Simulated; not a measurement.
# Ba2Cr4O4, LDA: a self-consistent calculation at fixed positions

Program: an electronic-structure code (development build), plane waves with its own PAW datasets. The cell is a known structure type with other elements put in, at an estimated volume. It was generated, and needn't be a real material.

## Input

Lengths are in Å, energies in eV and positions fractional. Keys for the starting density, mixing and convergence are left out.

```yaml
crystal:
  lattice:
    - [0.0, 5.7403558, 0.0]
    - [5.7403558, 0.0, 0.0]
    - [2.8701784, 2.8701784, -5.04814251]
  atoms:
    - { symbol: Ba, position: [0.875, 0.125, 0.75] }
    - { symbol: Ba, position: [0.125, 0.875, 0.25] }
    - { symbol: Cr, position: [0.5, 0.5, 0.0] }
    - { symbol: Cr, position: [0.5, 0.0, 0.5] }
    - { symbol: Cr, position: [0.0, 0.5, 0.0] }
    - { symbol: Cr, position: [0.5, 0.5, 0.5] }
    - { symbol: O, position: [0.385, 0.135, 0.73] }
    - { symbol: O, position: [0.135, 0.385, 0.23] }
    - { symbol: O, position: [0.615, 0.865, 0.27] }
    - { symbol: O, position: [0.865, 0.615, 0.77] }
kpoints:
  mp_grid: { grid: [4, 4, 4], shift: [0.0, 0.0, 0.0] }
magnetization:
  spin_polarized: false
scf:
  occupations: { method: cold, width: 0.0938 }
  lower_state_search: "off"
hamiltonian:
  pseudopotentials: { kind: paw }
  xc: lda
basis:
  ecutwfc: 420
```

## Result

- Free energy: -27070.8771 eV per cell, -2707.0877 eV per atom (its zero depends on the PAW datasets)
- Energy extrapolated to zero smearing: -27070.8773 eV per cell
- Valence electrons: 100
- k-points at the start of the run: 13
- Spin: not polarised

Electrons near each atom are the smooth valence density's integral over a sphere (radii in Å: Ba 1.40, Cr 1.40, O 0.95). The spheres may overlap, only waves up to 11 Å⁻¹ are summed, and the values aren't ionic charges.

| Atom | Electrons |
|---|---|
| Ba 1 | 7.44 |
| Ba 2 | 7.44 |
| Cr 3 | 13.81 |
| Cr 4 | 13.81 |
| Cr 5 | 13.81 |
| Cr 6 | 13.81 |
| O 7 | 5.70 |
| O 8 | 5.70 |
| O 9 | 5.70 |
| O 10 | 5.70 |

Long-wave Fourier components of the smooth valence density, as its integral over the cell times exp(-iG·r), in electrons:

| h k l | d, Å | Re | Im |
|---|---|---|---|
| 0 1 0 | 4.990 | -15.5 | 0.00 |
| 0 1 1 | 4.990 | -15.5 | 0.00 |
| 1 0 0 | 4.990 | -15.5 | 0.00 |
| 1 0 1 | 4.990 | 15.5 | 0.00 |
| 1 1 2 | 3.163 | 10.5 | 0.00 |
| 1 1 0 | 3.163 | -10.5 | 0.00 |
| 1 -1 1 | 3.163 | 10.5 | 0.00 |
| 1 -1 -1 | 3.163 | -10.5 | 0.00 |
| 0 1 2 | 2.903 | -24.9 | 0.00 |
| 0 1 -1 | 2.903 | -24.9 | 0.00 |
| 1 0 2 | 2.903 | -24.9 | 0.00 |
| 1 0 -1 | 2.903 | 24.9 | 0.00 |
| 0 2 1 | 2.870 | 23.3 | 0.00 |
| 2 0 1 | 2.870 | -23.3 | 0.00 |

This state isn't known to be the ground state.
